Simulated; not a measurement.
# K4Se8As4, a composed functional: a self-consistent calculation at fixed positions

Program: an electronic-structure code (development build), plane waves with its own PAW datasets. The cell matches entry 1540955 of the Crystallography Open Database, at 0.976 times its volume per atom.

## Input

Lengths are in Å, energies in eV and positions fractional. Keys for the starting density, mixing and convergence are left out.

```yaml
crystal:
  lattice:
    - [6.50431204, 0.0, 0.0]
    - [-2.27813579, 12.31569367, 0.0]
    - [-1.95793876, -1.55892233, 5.99923108]
  atoms:
    - { symbol: K, position: [0.8535, 0.9978, 0.4529] }
    - { symbol: Se, position: [0.686, 0.2073, 0.2284] }
    - { symbol: Se, position: [0.2623, 0.2448, 0.738] }
    - { symbol: Se, position: [0.6683, 0.708, 0.2484] }
    - { symbol: K, position: [0.2123, 0.2599, 0.2261] }
    - { symbol: As, position: [0.2884, 0.6767, 0.155] }
    - { symbol: As, position: [0.3172, 0.9426, 0.017] }
    - { symbol: Se, position: [0.0, 0.0, 0.0] }
    - { symbol: Se, position: [0.1758, 0.7448, 0.8228] }
    - { symbol: Se, position: [0.4396, 0.4998, 0.5614] }
    - { symbol: Se, position: [0.3861, 0.9813, 0.691] }
    - { symbol: K, position: [0.8902, 0.4974, 0.4143] }
    - { symbol: As, position: [0.595, 0.177, 0.8503] }
    - { symbol: Se, position: [0.1298, 0.4818, 0.9492] }
    - { symbol: As, position: [0.4556, 0.4424, 0.8774] }
    - { symbol: K, position: [0.6634, 0.7583, 0.7714] }
kpoints:
  mp_grid: { grid: [3, 2, 3], shift: [0.5, 0.0, 0.5] }
magnetization:
  spin_polarized: false
scf:
  occupations: { method: fermi_dirac }
  lower_state_search: "off"
hamiltonian:
  pseudopotentials: { kind: paw }
  xc:
    exchange: { pbe: { weight: 1.0, kappa: 0.636, mu: 0.2474 } }
    correlation: pbe
basis:
  ecutwfc: 420
```

## Result

- Free energy: -69478.5383 eV per cell, -4342.4086 eV per atom (its zero depends on the PAW datasets)
- Energy extrapolated to zero smearing: -69478.5380 eV per cell
- Valence electrons: 224
- k-points at the start of the run: 10
- Spin: not polarised

Electrons near each atom are the smooth valence density's integral over a sphere (radii in Å: K 1.40, Se 1.40, As 1.40). The spheres may overlap, only waves up to 11 Å⁻¹ are summed, and the values aren't ionic charges.

| Atom | Electrons |
|---|---|
| K 1 | 7.81 |
| Se 2 | 15.07 |
| Se 3 | 15.08 |
| Se 4 | 15.06 |
| K 5 | 7.88 |
| As 6 | 14.08 |
| As 7 | 14.10 |
| Se 8 | 15.11 |
| Se 9 | 15.07 |
| Se 10 | 15.12 |
| Se 11 | 15.06 |
| K 12 | 7.81 |
| As 13 | 14.08 |
| Se 14 | 15.05 |
| As 15 | 14.10 |
| K 16 | 7.88 |

Long-wave Fourier components of the smooth valence density, as the integral over the cell of the density times exp(-iG·r), in electrons:

| h k l | d, Å | Re | Im |
|---|---|---|---|
| 0 1 0 | 11.920 | -0.04 | 0.00 |
| 1 -1 0 | 6.003 | 2.82 | 1.97 |
| 1 0 0 | 6.002 | -31.5 | -37.8 |
| 0 0 1 | 5.999 | 43.4 | 23.3 |
| 0 1 -1 | 5.999 | 3.44 | -1.14 |
| 0 2 0 | 5.960 | 7.10 | -11.3 |
| 1 0 -1 | 5.245 | -29.8 | -12.2 |
| 1 -2 0 | 4.890 | -8.59 | -21.1 |
| 1 1 0 | 4.888 | 15.3 | 16.5 |
| 0 1 1 | 4.888 | 20.3 | 9.30 |
| 0 2 -1 | 4.887 | 15.8 | -16.5 |
| 1 -1 -1 | 4.801 | -38.0 | -7.21 |
| 1 1 -1 | 4.800 | 31.7 | 20.9 |
| 0 3 0 | 3.973 | 0.08 | -0.09 |

This state isn't known to be the ground state.
